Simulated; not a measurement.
# Sn4, a composed functional: a self-consistent calculation at fixed positions

Program: an electronic-structure code (development build), plane waves with its own PAW datasets. The cell is disordered. It was generated, and needn't be a real material.

## Input

Lengths are in Å, energies in eV and positions fractional. Keys for the starting density, mixing and convergence are left out.

```yaml
crystal:
  lattice:
    - [5.650027, 0.619919, 1.726406]
    - [-0.532151, 5.734502, -0.001314]
    - [-0.196642, 1.175003, 6.113447]
  atoms:
    - { symbol: Sn, position: [0.773378, 0.407387, 0.143588] }
    - { symbol: Sn, position: [0.261871, 0.272165, 0.663187] }
    - { symbol: Sn, position: [0.728079, 0.772143, 0.591264] }
    - { symbol: Sn, position: [0.336818, 0.913546, 0.206656] }
kpoints:
  mp_grid: { grid: [3, 3, 3], shift: [0.0, 0.5, 0.0] }
magnetization:
  spin_polarized: false
scf:
  occupations: { method: gaussian, width: 0.0344 }
  lower_state_search: "off"
hamiltonian:
  pseudopotentials: { kind: paw }
  xc:
    exchange: { pbe: { weight: 1.0, kappa: 1.068, mu: 0.2599 } }
    correlation: lda
basis:
  ecutwfc: 420
```

## Result

- Free energy: -24480.6249 eV per cell, -6120.1562 eV per atom (its zero depends on the PAW datasets)
- Energy extrapolated to zero smearing: -24480.6228 eV per cell
- Valence electrons: 56
- k-points at the start of the run: 14
- Spin: not polarised

Electrons near each atom are the smooth valence density's integral over a sphere (radii in Å: Sn 1.40). The spheres may overlap, only waves up to 11 Å⁻¹ are summed, and the values aren't ionic charges.

| Atom | Electrons |
|---|---|
| Sn 1 | 11.98 |
| Sn 2 | 11.97 |
| Sn 3 | 11.98 |
| Sn 4 | 11.98 |

Long-wave Fourier components of the smooth valence density, as its integral over the cell times exp(-iG·r), in electrons:

| h k l | d, Å | Re | Im |
|---|---|---|---|
| 0 0 1 | 5.875 | -5.57 | -4.16 |
| 1 0 0 | 5.707 | -6.87 | 1.50 |
| 0 1 0 | 5.649 | 0.24 | -0.38 |
| 1 0 1 | 4.814 | 4.06 | 3.44 |
| 0 1 1 | 4.534 | 0.47 | -7.83 |
| 1 -1 0 | 4.095 | 4.11 | -8.82 |
| 1 1 0 | 3.940 | -15.4 | -16.7 |
| 1 1 1 | 3.916 | -2.46 | -26.1 |
| 0 1 -1 | 3.728 | -6.75 | -2.93 |
| 1 0 -1 | 3.623 | -1.52 | -1.67 |
| 1 -1 1 | 3.455 | -29.0 | 17.2 |
| 1 -1 -1 | 3.271 | -6.42 | -31.2 |
| 1 0 2 | 2.968 | 7.40 | 13.5 |
| 0 0 2 | 2.938 | -9.00 | -26.0 |

This state isn't known to be the ground state.
